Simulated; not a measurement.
# H2Hf, a composed functional: a self-consistent calculation at fixed positions

Program: an electronic-structure code (development build), plane waves with its own PAW datasets. The cell matches entry 2310961 of the Crystallography Open Database, at 0.992 times its volume per atom.

## Input

Lengths are in Å, energies in eV and positions fractional. Keys for the starting density, mixing and convergence are left out.

```yaml
crystal:
  lattice:
    - [-1.734487, 1.734487, 2.174841]
    - [1.734487, -1.734487, 2.174841]
    - [1.734487, 1.734487, -2.174841]
  atoms:
    - { symbol: H, position: [0.75, 0.25, 0.5] }
    - { symbol: H, position: [0.25, 0.75, 0.5] }
    - { symbol: Hf, position: [0.0, 0.0, 0.0] }
kpoints:
  mp_grid: { grid: [4, 4, 5], shift: [0, 0, 0] }
magnetization:
  spin_polarized: false
scf:
  occupations: { method: gaussian, width: 0.0228 }
hamiltonian:
  pseudopotentials: { kind: paw }
  xc: { exchange: pbe, correlation: pbe, exx: { coeff: 0.193 } }
basis:
  ecutwfc: 420
```

## Result

The hybrid ran on the mesh above. Its free energy and density were then corrected to a 7×7×7 mesh, by adding the change that a PBE run showed between the two meshes.

- Free energy: -15753.0669 eV per cell, -5251.0223 eV per atom (its zero depends on the PAW datasets)
- Valence electrons: 28
- k-points at the start of the run: 27
- Spin: not polarised

Electrons near each atom are the smooth valence density's integral over a sphere (radii in Å: H 0.66, Hf 1.40). The spheres may overlap, only waves up to 11 Å⁻¹ are summed, and the values aren't ionic charges.

| Atom | Electrons |
|---|---|
| H 1 | 0.75 |
| H 2 | 0.75 |
| Hf 3 | 24.11 |

Long-wave Fourier components of the smooth valence density, as its integral over the cell times exp(-iG·r), in electrons:

| h k l | d, Å | Re | Im |
|---|---|---|---|
| 0 1 0 | 2.712 | 16.1 | 0.00 |
| 0 1 -1 | 2.712 | 16.1 | 0.00 |
| 1 0 0 | 2.712 | 16.1 | 0.00 |
| 1 0 -1 | 2.712 | 16.1 | 0.00 |
| 0 0 1 | 2.453 | 13.8 | 0.00 |
| 1 -1 0 | 2.453 | 13.8 | 0.00 |
| 1 1 -1 | 2.175 | 12.3 | 0.00 |
| 1 -1 1 | 1.734 | 10.8 | 0.00 |
| 1 -1 -1 | 1.734 | 10.8 | 0.00 |
| 2 0 -1 | 1.627 | 9.79 | 0.00 |
| 0 2 -1 | 1.627 | 9.79 | 0.00 |
| 1 1 0 | 1.627 | 9.79 | 0.00 |
| 1 1 -2 | 1.627 | 9.79 | 0.00 |
| 1 0 1 | 1.461 | 7.43 | 0.00 |

This state isn't known to be the ground state.
